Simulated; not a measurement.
# TmCl2, PBEsol +U with spin-orbit coupling: a self-consistent calculation at fixed positions

Program: an electronic-structure code (development build), plane waves with its own PAW datasets. The cell is a known structure type with other elements put in, at an estimated volume. It was generated, and needn't be a real material.

## Input

Lengths are in Å, energies in eV and positions fractional. Keys for the starting density, mixing and convergence are left out.

```yaml
crystal:
  lattice:
    - [0.0, 3.3401492, 3.3401492]
    - [3.3401492, 0.0, 3.3401492]
    - [3.3401492, 3.3401492, 0.0]
  atoms:
    - { symbol: Tm, position: [0.0, 0.0, 0.0] }
    - { symbol: Cl, position: [0.25, 0.25, 0.25] }
    - { symbol: Cl, position: [0.75, 0.75, 0.75] }
kpoints:
  mp_grid: { grid: [5, 5, 5], shift: [0.0, 0.0, 0.0] }
magnetization:
  noncollinear: true
  spin_orbit: true
scf:
  occupations: { method: gaussian, width: 0.0294 }
hamiltonian:
  pseudopotentials: { kind: paw_fr }
  xc: pbesol
  hubbard:
    projectors: all-electron-ortho-atomic
    sites: [{ species: Tm, l: f, u_eff: 2.27 }]
basis:
  ecutwfc: 420
```

## Result

- Free energy: -14937.7145 eV per cell, -4979.2382 eV per atom (its zero depends on the PAW datasets)
- Energy extrapolated to zero smearing: -14937.7066 eV per cell
- Valence electrons: 37
- k-points at the start of the run: 63 (the crystal's symmetry wasn't imposed)
- Spin: spinor wavefunctions, with every site's spin moment under 0.01 μB

Electrons near each atom are the smooth valence density's integral over a sphere (radii in Å: Tm 1.40, Cl 1.28). The spheres may overlap, only waves up to 11 Å⁻¹ are summed, and the values aren't ionic charges.

| Atom | Electrons |
|---|---|
| Tm 1 | 20.86 |
| Cl 2 | 6.25 |
| Cl 3 | 6.25 |

Eigenvalues of the Hubbard occupation matrices (spin and orbital together):

- Tm 1 4f: 0.50 0.50 1.00 1.00 1.00 1.00 1.00 1.00 1.00 1.00 1.00 1.00 1.00 1.00

Long-wave Fourier components of the smooth valence density, as the integral over the cell of the density times exp(-iG·r), in electrons:

| h k l | d, Å | Re | Im |
|---|---|---|---|
| 1 1 1 | 3.857 | 17.9 | 0.00 |
| 0 0 1 | 3.857 | 17.9 | 0.00 |
| 0 1 0 | 3.857 | 17.9 | 0.00 |
| 1 0 0 | 3.857 | 17.9 | 0.00 |
| 0 1 1 | 3.340 | 8.68 | 0.00 |
| 1 0 1 | 3.340 | 8.68 | 0.00 |
| 1 1 0 | 3.340 | 8.68 | 0.00 |
| 1 1 2 | 2.362 | 18.1 | 0.00 |
| 1 2 1 | 2.362 | 18.1 | 0.00 |
| 1 -1 0 | 2.362 | 18.1 | 0.00 |
| 2 1 1 | 2.362 | 18.1 | 0.00 |
| 0 1 -1 | 2.362 | 18.1 | 0.00 |
| 1 0 -1 | 2.362 | 18.1 | 0.00 |
| 0 1 2 | 2.014 | 11.9 | 0.00 |

A later search on this cell and these settings reached a state 269 meV per atom lower, so the state above isn't the ground state. An open f shell has many self-consistent states, and a run often ends in a higher one.
